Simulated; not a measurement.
# Li2Be2B2S6, PBEsol: a self-consistent calculation at fixed positions

Program: an electronic-structure code (development build), plane waves with its own PAW datasets. The cell is a known structure type with other elements put in, at an estimated volume. It was generated, and needn't be a real material.

## Input

Lengths are in Å, energies in eV and positions fractional. Keys for the starting density, mixing and convergence are left out.

```yaml
crystal:
  lattice:
    - [5.612254, 0.0, 0.0]
    - [2.754433, 4.973214, 0.0]
    - [2.208469, 1.809776, 6.555782]
  atoms:
    - { symbol: Li, position: [0.7419, 0.1288, 0.1632] }
    - { symbol: Li, position: [0.2581, 0.8712, 0.8368] }
    - { symbol: Be, position: [0.3572, 0.7275, 0.3424] }
    - { symbol: Be, position: [0.6428, 0.2725, 0.6576] }
    - { symbol: B, position: [0.0705, 0.403, 0.2692] }
    - { symbol: B, position: [0.9295, 0.597, 0.7308] }
    - { symbol: S, position: [0.1246, 0.688, 0.20826] }
    - { symbol: S, position: [0.8754, 0.312, 0.79174] }
    - { symbol: S, position: [0.3294, 0.0983, 0.2598] }
    - { symbol: S, position: [0.6706, 0.9017, 0.7402] }
    - { symbol: S, position: [0.2565, 0.5768, 0.66029] }
    - { symbol: S, position: [0.7435, 0.4232, 0.33971] }
kpoints:
  mp_grid: { grid: [4, 4, 3], shift: [0.5, 0.0, 0.0] }
magnetization:
  spin_polarized: false
scf:
  occupations: { method: fermi_dirac }
  lower_state_search: "off"
hamiltonian:
  pseudopotentials: { kind: paw }
  xc: pbesol
basis:
  ecutwfc: 420
```

## Result

- Free energy: -6208.6338 eV per cell, -517.3862 eV per atom (its zero depends on the PAW datasets)
- Energy extrapolated to zero smearing: -6208.6338 eV per cell
- Valence electrons: 52
- k-points at the start of the run: 24
- Spin: not polarised

Electrons near each atom are the smooth valence density's integral over a sphere (radii in Å: Li 1.40, Be 1.31, B 1.15, S 1.32). The spheres may overlap, only waves up to 11 Å⁻¹ are summed, and the values aren't ionic charges.

| Atom | Electrons |
|---|---|
| Li 1 | 3.01 |
| Li 2 | 3.01 |
| Be 3 | 2.92 |
| Be 4 | 2.92 |
| B 5 | 4.02 |
| B 6 | 4.02 |
| S 7 | 5.82 |
| S 8 | 5.82 |
| S 9 | 5.84 |
| S 10 | 5.84 |
| S 11 | 5.82 |
| S 12 | 5.82 |

Long-wave Fourier components of the smooth valence density, as its integral over the cell times exp(-iG·r), in electrons:

| h k l | d, Å | Re | Im |
|---|---|---|---|
| 0 0 1 | 6.556 | -3.00 | 0.00 |
| 1 0 0 | 4.847 | 3.76 | 0.00 |
| 0 1 0 | 4.794 | -4.46 | 0.00 |
| 1 1 1 | 4.644 | -1.00 | 0.00 |
| 0 1 1 | 4.479 | 0.93 | 0.00 |
| 1 1 0 | 4.471 | 0.89 | 0.00 |
| 1 0 1 | 4.232 | -2.95 | 0.00 |
| 1 0 -1 | 3.631 | 5.61 | 0.00 |
| 0 1 -1 | 3.456 | 7.48 | 0.00 |
| 1 1 2 | 3.348 | 14.9 | 0.00 |
| 0 0 2 | 3.278 | -19.3 | 0.00 |
| 1 1 -1 | 3.159 | 0.61 | 0.00 |
| 0 1 2 | 3.120 | 2.74 | 0.00 |
| 1 0 2 | 2.941 | -4.23 | 0.00 |

This state isn't known to be the ground state.
